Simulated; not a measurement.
# Mg2Na2Sb2, r2SCAN: a self-consistent calculation at fixed positions

Program: an electronic-structure code (development build), plane waves with its own PAW datasets. The cell is strained, with displaced atoms. It was generated, and needn't be a real material.

## Input

Lengths are in Å, energies in eV and positions fractional. Keys for the starting density, mixing and convergence are left out.

```yaml
crystal:
  lattice:
    - [4.77594, -0.041633, -0.026181]
    - [-0.041633, 4.690412, 0.00953]
    - [-0.042987, 0.015647, 7.877511]
  atoms:
    - { symbol: Mg, position: [0.955878, 0.022708, 0.98567] }
    - { symbol: Mg, position: [0.485167, 0.549065, 0.006479] }
    - { symbol: Na, position: [0.520981, 0.053457, 0.624904] }
    - { symbol: Na, position: [0.015053, 0.54672, 0.350388] }
    - { symbol: Sb, position: [0.539125, 0.008277, 0.230981] }
    - { symbol: Sb, position: [0.988933, 0.545848, 0.804077] }
kpoints:
  mp_grid: { grid: [4, 4, 3], shift: [0.5, 0.5, 0.5] }
magnetization:
  spin_polarized: false
scf:
  occupations: { method: cold, width: 0.237 }
  lower_state_search: "off"
hamiltonian:
  pseudopotentials: { kind: paw }
  xc: r2scan
basis:
  ecutwfc: 500
```

## Result

- Free energy: -19831.8597 eV per cell, -3305.3099 eV per atom (its zero depends on the PAW datasets)
- Energy extrapolated to zero smearing: -19831.8597 eV per cell
- Valence electrons: 68
- k-points at the start of the run: 24
- Spin: not polarised

Electrons near each atom are the smooth valence density's integral over a sphere (radii in Å: Mg 1.40, Na 1.40, Sb 1.40). The spheres may overlap, only waves up to 11 Å⁻¹ are summed, and the values aren't ionic charges.

| Atom | Electrons |
|---|---|
| Mg 1 | 8.93 |
| Mg 2 | 8.87 |
| Na 3 | 8.16 |
| Na 4 | 8.16 |
| Sb 5 | 13.21 |
| Sb 6 | 13.26 |

Long-wave Fourier components of the smooth valence density, as the integral over the cell of the density times exp(-iG·r), in electrons:

| h k l | d, Å | Re | Im |
|---|---|---|---|
| 0 0 1 | 7.877 | 13.9 | -1.15 |
| 1 0 0 | 4.775 | 0.10 | 5.60 |
| 0 1 0 | 4.690 | 0.68 | 3.84 |
| 1 0 -1 | 4.103 | 2.48 | -9.46 |
| 1 0 1 | 4.064 | 3.45 | 12.9 |
| 0 1 1 | 4.037 | -2.62 | -6.69 |
| 0 1 -1 | 4.023 | -2.81 | 12.1 |
| 0 0 2 | 3.939 | -5.74 | 4.68 |
| 1 -1 0 | 3.376 | -18.8 | 1.61 |
| 1 1 0 | 3.317 | -16.7 | 10.1 |
| 1 -1 -1 | 3.115 | 13.2 | 4.80 |
| 1 -1 1 | 3.091 | 22.2 | 8.40 |
| 1 1 -1 | 3.062 | 17.3 | -4.59 |
| 1 0 -2 | 3.055 | -2.12 | -23.7 |

This state isn't known to be the ground state.
